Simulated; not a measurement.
# Ba2NiNO6, a composed functional: a self-consistent calculation at fixed positions

Program: an electronic-structure code (development build), plane waves with its own PAW datasets. The cell is a known structure type with other elements put in, then strained and with its atoms displaced. It was generated, and needn't be a real material.

## Input

Lengths are in Å, energies in eV and positions fractional. Keys for the starting density, mixing and convergence are left out.

```yaml
crystal:
  lattice:
    - [-0.048165, 5.365109, -0.119118]
    - [5.611864, -0.048165, 0.048985]
    - [2.743834, 2.750914, -4.09765]
  atoms:
    - { symbol: Ba, position: [0.739229, 0.238132, 0.524465] }
    - { symbol: Ba, position: [0.239519, 0.749823, 0.491717] }
    - { symbol: Ni, position: [0.003365, 0.010677, 0.000782] }
    - { symbol: "N", position: [0.500196, 0.493562, 0.006588] }
    - { symbol: O, position: [0.238686, 0.266932, 0.998724] }
    - { symbol: O, position: [0.284236, 0.753845, 0.001132] }
    - { symbol: O, position: [0.758343, 0.724545, 0.019665] }
    - { symbol: O, position: [0.735469, 0.229497, 0.006933] }
    - { symbol: O, position: [0.282443, 0.27296, 0.443127] }
    - { symbol: O, position: [0.709924, 0.720699, 0.560835] }
kpoints:
  mp_grid: { grid: [4, 4, 5], shift: [0.0, 0.0, 0.0] }
magnetization:
  spin_polarized: false
scf:
  occupations: { method: methfessel_paxton, width: 0.1644 }
  lower_state_search: "off"
hamiltonian:
  pseudopotentials: { kind: paw }
  xc: { exchange: slater, correlation: pbe }
basis:
  ecutwfc: 420
```

## Result

- Free energy: -20818.6340 eV per cell, -2081.8634 eV per atom (its zero depends on the PAW datasets)
- Energy extrapolated to zero smearing: -20818.6275 eV per cell
- Valence electrons: 79
- k-points at the start of the run: 42
- Spin: not polarised

Electrons near each atom are the smooth valence density's integral over a sphere (radii in Å: Ba 1.40, Ni 1.38, N 1.02, O 0.95). The spheres may overlap, only waves up to 11 Å⁻¹ are summed, and the values aren't ionic charges.

| Atom | Electrons |
|---|---|
| Ba 1 | 7.43 |
| Ba 2 | 7.42 |
| Ni 3 | 17.94 |
| N 4 | 4.21 |
| O 5 | 5.44 |
| O 6 | 5.41 |
| O 7 | 5.41 |
| O 8 | 5.44 |
| O 9 | 5.41 |
| O 10 | 5.40 |

Long-wave Fourier components of the smooth valence density, as its integral over the cell times exp(-iG·r), in electrons:

| h k l | d, Å | Re | Im |
|---|---|---|---|
| 0 1 0 | 4.654 | 9.77 | -1.21 |
| 0 1 1 | 4.578 | 10.2 | -1.11 |
| 1 0 1 | 4.568 | 8.86 | -0.21 |
| 1 0 0 | 4.384 | 8.23 | -0.25 |
| 0 0 1 | 4.059 | 18.8 | -0.41 |
| 1 -1 0 | 3.909 | 18.0 | 1.24 |
| 1 1 1 | 3.843 | 17.9 | -1.73 |
| 1 -1 1 | 2.881 | 13.8 | 0.81 |
| 1 1 2 | 2.819 | 13.6 | -1.35 |
| 0 2 1 | 2.805 | 13.4 | -1.94 |
| 1 1 0 | 2.763 | 13.4 | -1.14 |
| 1 -1 -1 | 2.755 | 13.7 | 2.03 |
| 2 0 1 | 2.680 | 13.0 | 1.45 |
| 1 0 2 | 2.460 | 14.7 | -0.25 |

This state isn't known to be the ground state.
